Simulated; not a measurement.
# EuMo6S8, PBE: a self-consistent calculation at fixed positions

Program: an electronic-structure code (development build), plane waves with its own PAW datasets. The cell is a slab in vacuum. It was generated, and needn't be a real material.

## Input

Lengths are in Å, energies in eV and positions fractional. Keys for the starting density, mixing and convergence are left out.

```yaml
crystal:
  lattice:
    - [6.643696, 0.0, 0.0]
    - [-0.155792, 6.691312, 0.0]
    - [0.0, 0.0, 19.457126]
  atoms:
    - { symbol: Eu, position: [0.962827, 0.036245, 0.169823] }
    - { symbol: Mo, position: [0.573215, 0.608231, 0.239324] }
    - { symbol: Mo, position: [0.436725, 0.281842, 0.312998] }
    - { symbol: Mo, position: [0.741895, 0.40749, 0.026909] }
    - { symbol: Mo, position: [0.389347, 0.422416, 0.098342] }
    - { symbol: Mo, position: [0.529227, 0.766445, 0.031691] }
    - { symbol: Mo, position: [0.19021, 0.61262, 0.323255] }
    - { symbol: S, position: [0.251362, 0.406073, 0.22135] }
    - { symbol: S, position: [0.589176, 0.13339, 0.092923] }
    - { symbol: S, position: [0.84327, 0.749543, 0.307182] }
    - { symbol: S, position: [0.745275, 0.636194, 0.134387] }
    - { symbol: S, position: [0.356329, 0.910518, 0.258825] }
    - { symbol: S, position: [0.115544, 0.263031, 0.032579] }
    - { symbol: S, position: [0.732405, 0.278044, 0.251995] }
    - { symbol: S, position: [0.242289, 0.79271, 0.096146] }
kpoints:
  mp_grid: { grid: [3, 3, 1], shift: [0.5, 0.0, 0.0] }
magnetization:
  spin_polarized: false
scf:
  occupations: { method: fermi_dirac }
  lower_state_search: "off"
hamiltonian:
  pseudopotentials: { kind: paw }
  xc: pbe
basis:
  ecutwfc: 420
```

## Result

- Free energy: -45709.6184 eV per cell, -3047.3079 eV per atom (its zero depends on the PAW datasets)
- Energy extrapolated to zero smearing: -45708.9455 eV per cell
- Valence electrons: 149
- k-points at the start of the run: 5
- Spin: not polarised

Electrons near each atom are the smooth valence density's integral over a sphere (radii in Å: Eu 1.40, Mo 1.40, S 1.32). The spheres may overlap, only waves up to 11 Å⁻¹ are summed, and the values aren't ionic charges.

| Atom | Electrons |
|---|---|
| Eu 1 | 14.64 |
| Mo 2 | 12.68 |
| Mo 3 | 12.62 |
| Mo 4 | 12.41 |
| Mo 5 | 12.56 |
| Mo 6 | 12.48 |
| Mo 7 | 12.39 |
| S 8 | 5.52 |
| S 9 | 5.40 |
| S 10 | 5.28 |
| S 11 | 5.38 |
| S 12 | 5.24 |
| S 13 | 5.22 |
| S 14 | 5.43 |
| S 15 | 5.34 |

Long-wave Fourier components of the smooth valence density, as its integral over the cell times exp(-iG·r), in electrons:

| h k l | d, Å | Re | Im |
|---|---|---|---|
| 0 0 1 | 19.457 | 53.9 | -102 |
| 0 0 2 | 9.729 | -21.7 | -32.9 |
| 0 1 0 | 6.691 | -26.6 | -0.08 |
| 1 0 0 | 6.642 | -26.7 | -1.19 |
| 0 0 3 | 6.486 | 24.1 | -3.71 |
| 0 1 1 | 6.328 | -4.82 | 12.3 |
| 0 1 -1 | 6.328 | -6.98 | -19.0 |
| 1 0 1 | 6.286 | -18.0 | 27.1 |
| 1 0 -1 | 6.286 | -5.69 | -3.14 |
| 0 1 2 | 5.513 | -4.55 | -8.43 |
| 0 1 -2 | 5.513 | 3.27 | 2.77 |
| 1 0 2 | 5.485 | 7.36 | 11.6 |
| 1 0 -2 | 5.485 | -12.6 | 6.83 |
| 0 0 4 | 4.864 | 14.5 | -39.5 |

This state isn't known to be the ground state.
